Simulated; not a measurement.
# Se2In2, r2SCAN: a self-consistent calculation at fixed positions

Program: an electronic-structure code (development build), plane waves with its own PAW datasets. The cell matches entry 1534648 of the Crystallography Open Database, at 0.991 times its volume per atom.

## Input

Lengths are in Å, energies in eV and positions fractional. Keys for the starting density, mixing and convergence are left out.

```yaml
crystal:
  lattice:
    - [1.994092, 3.453867, 0.0]
    - [-1.994092, 3.453867, 0.0]
    - [0.0, -2.302578, 8.292103]
  atoms:
    - { symbol: Se, position: [0.6155, 0.6155, 0.8465] }
    - { symbol: In, position: [0.0, 0.0, 0.0] }
    - { symbol: Se, position: [0.83, 0.83, 0.49] }
    - { symbol: In, position: [0.1122, 0.1122, 0.3366] }
kpoints:
  mp_grid: { grid: [5, 5, 2], shift: [0.5, 0.5, 0.0] }
magnetization:
  spin_polarized: false
scf:
  occupations: { method: fermi_dirac }
  lower_state_search: "off"
hamiltonian:
  pseudopotentials: { kind: paw }
  xc: r2scan
basis:
  ecutwfc: 500
```

## Result

- Free energy: -22182.5705 eV per cell, -5545.6426 eV per atom (its zero depends on the PAW datasets)
- Energy extrapolated to zero smearing: -22182.5705 eV per cell
- Valence electrons: 58
- k-points at the start of the run: 18
- Spin: not polarised

Electrons near each atom are the smooth valence density's integral over a sphere (radii in Å: Se 1.40, In 1.40). The spheres may overlap, only waves up to 11 Å⁻¹ are summed, and the values aren't ionic charges.

| Atom | Electrons |
|---|---|
| Se 1 | 15.04 |
| In 2 | 11.48 |
| Se 3 | 15.05 |
| In 4 | 11.49 |

Long-wave Fourier components of the smooth valence density, as its integral over the cell times exp(-iG·r), in electrons:

| h k l | d, Å | Re | Im |
|---|---|---|---|
| 0 0 1 | 8.292 | -0.75 | 1.33 |
| 0 0 2 | 4.146 | 13.3 | 21.9 |
| 0 1 0 | 3.421 | 11.7 | 12.8 |
| 1 0 0 | 3.421 | 11.7 | 12.8 |
| 1 1 -1 | 3.421 | 11.7 | -12.8 |
| 1 0 -1 | 3.328 | 4.66 | 9.91 |
| 0 1 -1 | 3.328 | 4.66 | 9.91 |
| 1 1 0 | 3.328 | 4.66 | -9.91 |
| 0 1 1 | 3.019 | -14.9 | -15.0 |
| 1 0 1 | 3.019 | -14.9 | -15.0 |
| 1 1 -2 | 3.019 | -14.9 | 15.0 |
| 0 1 -2 | 2.837 | 15.9 | 10.9 |
| 1 0 -2 | 2.837 | 15.9 | 10.9 |
| 1 1 1 | 2.837 | 15.9 | -10.9 |

This state isn't known to be the ground state.
